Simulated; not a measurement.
# NbIr3, LDA with spin-orbit coupling: a self-consistent calculation at fixed positions

Program: an electronic-structure code (development build), plane waves with its own PAW datasets. The cell is a known structure type with other elements put in, then strained and with its atoms displaced. It was generated, and needn't be a real material.

## Input

Lengths are in Å, energies in eV and positions fractional. Keys for the starting density, mixing and convergence are left out.

```yaml
crystal:
  lattice:
    - [-0.030376, 3.841783, 0.058516]
    - [3.915264, -0.030376, -0.074175]
    - [2.018728, 1.845525, -4.076314]
  atoms:
    - { symbol: Nb, position: [0.059057, 0.025943, 0.905484], spin: 1, spin_axis: [0.41124, 0.37595, -0.83039] }
    - { symbol: Ir, position: [0.728645, 0.232419, 0.53718], spin: 1, spin_axis: [0.41124, 0.37595, -0.83039] }
    - { symbol: Ir, position: [0.178483, 0.754251, 0.521321], spin: 1, spin_axis: [0.41124, 0.37595, -0.83039] }
    - { symbol: Ir, position: [0.465454, 0.452924, 0.007895], spin: 1, spin_axis: [0.41124, 0.37595, -0.83039] }
kpoints:
  mp_grid: { grid: [5, 5, 5], shift: [0.0, 0.5, 0.5] }
magnetization:
  noncollinear: true
  spin_orbit: true
scf:
  occupations: { method: fermi_dirac }
hamiltonian:
  pseudopotentials: { kind: paw_fr }
  xc: lda
basis:
  ecutwfc: 420
```

## Result

- Free energy: -39525.9333 eV per cell, -9881.4833 eV per atom (its zero depends on the PAW datasets)
- Energy extrapolated to zero smearing: -39525.8869 eV per cell
- Valence electrons: 64
- k-points at the start of the run: 125
- Spin: spinor wavefunctions, with every site's spin moment under 0.01 μB

Electrons near each atom are the smooth valence density's integral over a sphere (radii in Å: Nb 1.40, Ir 1.40). The spheres may overlap, only waves up to 11 Å⁻¹ are summed, and the values aren't ionic charges.

| Atom | Electrons |
|---|---|
| Nb 1 | 11.97 |
| Ir 2 | 16.36 |
| Ir 3 | 16.31 |
| Ir 4 | 16.14 |

Long-wave Fourier components of the smooth valence density, as its integral over the cell times exp(-iG·r), in electrons:

| h k l | d, Å | Re | Im |
|---|---|---|---|
| 0 0 1 | 4.065 | -4.73 | 9.01 |
| 0 1 1 | 3.578 | -4.27 | 0.63 |
| 1 0 0 | 3.513 | -0.28 | -4.36 |
| 0 1 0 | 3.475 | -1.46 | -4.54 |
| 1 0 1 | 3.433 | -8.01 | -0.64 |
| 1 -1 0 | 2.761 | -2.09 | -6.38 |
| 1 1 1 | 2.721 | -3.50 | 1.73 |
| 1 -1 -1 | 2.336 | 23.7 | 2.35 |
| 0 1 2 | 2.268 | -4.97 | 2.70 |
| 1 1 2 | 2.266 | 23.7 | 5.11 |
| 1 1 0 | 2.256 | 23.0 | 5.60 |
| 1 0 -1 | 2.246 | -5.46 | -6.31 |
| 1 -1 1 | 2.235 | 24.0 | 1.68 |
| 0 1 -1 | 2.190 | -4.67 | -5.67 |

This state isn't known to be the ground state.
